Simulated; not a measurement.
# ErV2O8K3, a composed functional: a self-consistent calculation at fixed positions

Program: an electronic-structure code (development build), plane waves with its own PAW datasets. The cell is strained, with displaced atoms. It was generated, and needn't be a real material.

## Input

Lengths are in Å, energies in eV and positions fractional. Keys for the starting density, mixing and convergence are left out.

```yaml
crystal:
  lattice:
    - [5.98283687, 0.04726345, 0.05555659]
    - [-2.95048706, 5.13167064, 0.07026769]
    - [0.07184335, 0.14640296, 7.45618572]
  atoms:
    - { symbol: Er, position: [0.9867363, 0.99774886, 0.50638694] }
    - { symbol: V, position: [0.66113339, 0.34014703, 0.74977738] }
    - { symbol: V, position: [0.33122413, 0.66950672, 0.254325] }
    - { symbol: O, position: [0.64396892, 0.33864627, 0.95235608] }
    - { symbol: O, position: [0.32313065, 0.65522996, 0.04236438] }
    - { symbol: O, position: [0.35940213, 0.18222591, 0.66533189] }
    - { symbol: O, position: [0.81693872, 0.16053313, 0.67176867] }
    - { symbol: O, position: [0.84128878, 0.6575312, 0.66312005] }
    - { symbol: O, position: [0.17890642, 0.3475508, 0.3355019] }
    - { symbol: O, position: [0.18632414, 0.82485742, 0.3222344] }
    - { symbol: O, position: [0.65411398, 0.81755757, 0.32913183] }
    - { symbol: K, position: [0.67905129, 0.33314294, 0.3015596] }
    - { symbol: K, position: [0.34669988, 0.67582607, 0.71125432] }
    - { symbol: K, position: [0.0070001, 0.00373791, 0.00956911] }
kpoints:
  mp_grid: { grid: [4, 4, 3], shift: [0.0, 0.0, 0.0] }
magnetization:
  spin_polarized: false
scf:
  occupations: { method: fermi_dirac }
  lower_state_search: "off"
hamiltonian:
  pseudopotentials: { kind: paw }
  xc: { exchange: { rpbe: 0.61, b88: 0.39 }, correlation: lyp }
basis:
  ecutwfc: 420
```

## Result

- Free energy: -27135.3944 eV per cell, -1938.2425 eV per atom (its zero depends on the PAW datasets)
- Energy extrapolated to zero smearing: -27135.0754 eV per cell
- Valence electrons: 123
- k-points at the start of the run: 26
- Spin: not polarised

Electrons near each atom are the smooth valence density's integral over a sphere (radii in Å: Er 1.40, V 1.40, O 0.95, K 1.40). The spheres may overlap, only waves up to 11 Å⁻¹ are summed, and the values aren't ionic charges.

| Atom | Electrons |
|---|---|
| Er 1 | 20.25 |
| V 2 | 15.31 |
| V 3 | 15.36 |
| O 4 | 5.91 |
| O 5 | 5.81 |
| O 6 | 5.74 |
| O 7 | 5.72 |
| O 8 | 5.78 |
| O 9 | 5.75 |
| O 10 | 5.81 |
| O 11 | 5.71 |
| K 12 | 7.85 |
| K 13 | 7.87 |
| K 14 | 7.80 |

Long-wave Fourier components of the smooth valence density, as its integral over the cell times exp(-iG·r), in electrons:

| h k l | d, Å | Re | Im |
|---|---|---|---|
| 0 0 1 | 7.451 | -22.9 | 0.46 |
| 1 0 0 | 5.208 | 4.75 | 0.81 |
| 0 1 0 | 5.152 | 5.67 | 0.87 |
| 1 -1 0 | 5.139 | 6.88 | 0.58 |
| 1 0 1 | 4.341 | -34.1 | -3.87 |
| 0 1 1 | 4.316 | 1.78 | 0.31 |
| 1 -1 -1 | 4.237 | -33.2 | -2.96 |
| 1 -1 1 | 4.224 | 3.14 | 0.09 |
| 1 0 -1 | 4.199 | 2.46 | -1.67 |
| 0 1 -1 | 4.163 | -33.5 | -0.58 |
| 0 0 2 | 3.726 | -13.9 | -0.92 |
| 1 0 2 | 3.082 | 26.2 | -2.03 |
| 0 1 2 | 3.075 | 27.5 | -4.27 |
| 1 -1 -2 | 3.021 | 27.0 | 2.53 |

This state isn't known to be the ground state.
